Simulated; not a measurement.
# In7Ag4, a composed functional: a self-consistent calculation at fixed positions

Program: an electronic-structure code (development build), plane waves with its own PAW datasets. The cell is a crystal's, with a point defect. It was generated, and needn't be a real material.

## Input

Lengths are in Å, energies in eV and positions fractional. Keys for the starting density, mixing and convergence are left out.

```yaml
crystal:
  lattice:
    - [-6.782625, -0.028321, 5.617106]
    - [3.399123, -3.425741, 2.835454]
    - [3.395047, 3.389268, 2.795788]
  atoms:
    - { symbol: In, position: [0.422687, 0.905292, 0.23766] }
    - { symbol: In, position: [0.926296, 0.432231, 0.743212] }
    - { symbol: In, position: [0.322195, 0.508975, 0.818749] }
    - { symbol: In, position: [0.820025, 0.021364, 0.328613] }
    - { symbol: In, position: [0.076363, 0.592205, 0.25433] }
    - { symbol: In, position: [0.578834, 0.088319, 0.757772] }
    - { symbol: In, position: [0.173037, 0.990941, 0.679048] }
    - { symbol: Ag, position: [0.127614, 0.112159, 0.125142] }
    - { symbol: Ag, position: [0.625743, 0.630827, 0.62846] }
    - { symbol: Ag, position: [0.37111, 0.377893, 0.365229] }
    - { symbol: Ag, position: [0.884123, 0.879833, 0.883299] }
kpoints:
  mp_grid: { grid: [2, 4, 4], shift: [0.0, 0.0, 0.5] }
magnetization:
  spin_polarized: false
scf:
  occupations: { method: gaussian, width: 0.0587 }
  lower_state_search: "off"
hamiltonian:
  pseudopotentials: { kind: paw }
  xc: { exchange: rpbe, correlation: pbe }
basis:
  ecutwfc: 420
```

## Result

- Free energy: -69637.2991 eV per cell, -6330.6636 eV per atom (its zero depends on the PAW datasets)
- Energy extrapolated to zero smearing: -69637.2940 eV per cell
- Valence electrons: 167
- k-points at the start of the run: 16
- Spin: not polarised

Electrons near each atom are the smooth valence density's integral over a sphere (radii in Å: In 1.40, Ag 1.40). The spheres may overlap, only waves up to 11 Å⁻¹ are summed, and the values aren't ionic charges.

| Atom | Electrons |
|---|---|
| In 1 | 11.42 |
| In 2 | 11.41 |
| In 3 | 11.41 |
| In 4 | 11.36 |
| In 5 | 11.45 |
| In 6 | 11.40 |
| In 7 | 11.44 |
| Ag 8 | 18.20 |
| Ag 9 | 18.09 |
| Ag 10 | 18.13 |
| Ag 11 | 18.16 |

Long-wave Fourier components of the smooth valence density, as its integral over the cell times exp(-iG·r), in electrons:

| h k l | d, Å | Re | Im |
|---|---|---|---|
| 1 0 0 | 8.653 | 6.49 | -11.8 |
| 0 1 0 | 5.383 | 11.2 | 2.85 |
| 0 0 1 | 5.333 | -2.98 | 8.83 |
| 1 -1 0 | 4.812 | 34.4 | 8.15 |
| 1 0 -1 | 4.806 | 50.5 | -1.67 |
| 1 1 0 | 4.362 | -3.69 | 9.05 |
| 0 1 1 | 4.335 | 7.51 | -8.15 |
| 2 0 0 | 4.326 | 4.90 | 6.67 |
| 1 0 1 | 4.313 | -2.24 | -7.71 |
| 1 -1 -1 | 4.202 | -8.85 | -2.24 |
| 1 1 1 | 3.616 | 6.26 | 5.80 |
| 2 0 -1 | 3.578 | -3.65 | 6.22 |
| 2 -1 0 | 3.568 | -5.63 | -11.7 |
| 0 1 -1 | 3.407 | 30.0 | 8.54 |

This state isn't known to be the ground state.
